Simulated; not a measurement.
# AuCl, HSE06: a self-consistent calculation at fixed positions

Program: an electronic-structure code (development build), plane waves with its own PAW datasets. The cell is a known structure type with other elements put in, then strained and with its atoms displaced. It was generated, and needn't be a real material.

## Input

Lengths are in Å, energies in eV and positions fractional. Keys for the starting density, mixing and convergence are left out.

```yaml
crystal:
  lattice:
    - [3.696703, 0.056449, -0.025266]
    - [0.056449, 3.614764, 0.002262]
    - [-0.025266, 0.002262, 3.727986]
  atoms:
    - { symbol: Au, position: [0.968696, 0.9801, 0.986616] }
    - { symbol: Cl, position: [0.47262, 0.484191, 0.601479] }
kpoints:
  mp_grid: { grid: [3, 3, 3], shift: [0, 0, 0] }
magnetization:
  spin_polarized: false
scf:
  occupations: { method: fermi_dirac }
hamiltonian:
  pseudopotentials: { kind: paw }
  xc: hse06
basis:
  ecutwfc: 420
```

## Result

The hybrid ran on the mesh above. Its free energy and density were then corrected to a 5×5×5 mesh, by adding the change that a PBE run showed between the two meshes.

- Free energy: -14231.5361 eV per cell, -7115.7681 eV per atom (its zero depends on the PAW datasets)
- Valence electrons: 26
- k-points at the start of the run: 14
- Spin: not polarised

Electrons near each atom are the smooth valence density's integral over a sphere (radii in Å: Au 1.40, Cl 1.28). The spheres may overlap, only waves up to 11 Å⁻¹ are summed, and the values aren't ionic charges.

| Atom | Electrons |
|---|---|
| Au 1 | 17.46 |
| Cl 2 | 6.10 |

Long-wave Fourier components of the smooth valence density, as the integral over the cell of the density times exp(-iG·r), in electrons:

| h k l | d, Å | Re | Im |
|---|---|---|---|
| 0 0 1 | 3.728 | 10.1 | 3.86 |
| 1 0 0 | 3.695 | 8.98 | 1.90 |
| 0 1 0 | 3.614 | 9.00 | 1.25 |
| 1 0 -1 | 2.642 | 12.3 | 3.20 |
| 1 1 0 | 2.624 | 12.5 | 4.02 |
| 1 0 1 | 2.607 | 12.3 | 1.63 |
| 0 1 1 | 2.597 | 12.4 | 0.74 |
| 0 1 -1 | 2.593 | 12.2 | 2.23 |
| 1 -1 0 | 2.545 | 12.6 | 0.91 |
| 1 1 -1 | 2.155 | 6.85 | 0.57 |
| 1 1 1 | 2.137 | 5.82 | 3.77 |
| 1 -1 -1 | 2.112 | 6.67 | -1.14 |
| 1 -1 1 | 2.091 | 6.37 | 2.04 |
| 0 0 2 | 1.864 | 6.57 | 0.08 |

This state isn't known to be the ground state.
